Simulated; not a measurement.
# CrF6Rb2Na, PBE: a self-consistent calculation at fixed positions

Program: an electronic-structure code (development build), plane waves with its own PAW datasets. The cell is a known structure type with other elements put in, at an estimated volume. It was generated, and needn't be a real material.

## Input

Lengths are in Å, energies in eV and positions fractional. Keys for the starting density, mixing and convergence are left out.

```yaml
crystal:
  lattice:
    - [0.0, 4.204174, 4.204174]
    - [4.204174, 0.0, 4.204174]
    - [4.204174, 4.204174, 0.0]
  atoms:
    - { symbol: Cr, position: [0.0, 0.0, 0.0] }
    - { symbol: F, position: [0.7716, 0.2284, 0.2284] }
    - { symbol: F, position: [0.2284, 0.7716, 0.2284] }
    - { symbol: F, position: [0.2284, 0.7716, 0.7716] }
    - { symbol: F, position: [0.7716, 0.2284, 0.7716] }
    - { symbol: F, position: [0.2284, 0.2284, 0.7716] }
    - { symbol: F, position: [0.7716, 0.7716, 0.2284] }
    - { symbol: Rb, position: [0.25, 0.25, 0.25] }
    - { symbol: Rb, position: [0.75, 0.75, 0.75] }
    - { symbol: Na, position: [0.5, 0.5, 0.5] }
kpoints:
  mp_grid: { grid: [4, 4, 4], shift: [0.0, 0.0, 0.0] }
magnetization:
  spin_polarized: true
  magnetic_field: 18.54
scf:
  occupations: { method: fermi_dirac }
hamiltonian:
  pseudopotentials: { kind: paw }
  xc: pbe
basis:
  ecutwfc: 420
```

## Result

- Free energy: -16260.6506 eV per cell, -1626.0651 eV per atom (its zero depends on the PAW datasets)
- Energy extrapolated to zero smearing: -16260.6506 eV per cell
- Valence electrons: 83
- k-points at the start of the run: 8
- Spin: collinear
- Total spin moment of the cell: about 3.0 μB

Electrons near each atom are the smooth valence density's integral over a sphere (radii in Å: Cr 1.40, F 0.96, Rb 1.40, Na 1.40). The spheres may overlap, only waves up to 11 Å⁻¹ are summed, and the values aren't ionic charges. The spin moments are the program's own, from other spheres that don't overlap.

| Atom | Electrons | Spin moment, μB |
|---|---|---|
| Cr 1 | 14.28 | 2.36 |
| F 2 | 6.73 | 0.02 |
| F 3 | 6.73 | 0.02 |
| F 4 | 6.73 | 0.02 |
| F 5 | 6.73 | 0.02 |
| F 6 | 6.73 | 0.02 |
| F 7 | 6.73 | 0.02 |
| Rb 8 | 7.47 | 0.00 |
| Rb 9 | 7.47 | 0.00 |
| Na 10 | 8.43 | 0.00 |

Long-wave Fourier components of the smooth valence density, as its integral over the cell times exp(-iG·r), in electrons:

| h k l | d, Å | Re | Im |
|---|---|---|---|
| 0 0 1 | 4.855 | 9.03 | 0.00 |
| 0 1 0 | 4.855 | 9.03 | 0.00 |
| 1 0 0 | 4.855 | 9.03 | 0.00 |
| 1 1 1 | 4.855 | 9.03 | 0.00 |
| 0 1 1 | 4.204 | 19.7 | 0.00 |
| 1 0 1 | 4.204 | 19.7 | 0.00 |
| 1 1 0 | 4.204 | 19.7 | 0.00 |
| 0 1 -1 | 2.973 | 13.9 | 0.00 |
| 1 0 -1 | 2.973 | 13.9 | 0.00 |
| 1 1 2 | 2.973 | 13.9 | 0.00 |
| 1 2 1 | 2.973 | 13.9 | 0.00 |
| 1 -1 0 | 2.973 | 13.9 | 0.00 |
| 2 1 1 | 2.973 | 13.9 | 0.00 |
| 0 1 2 | 2.535 | 0.80 | 0.00 |

This state isn't known to be the ground state.
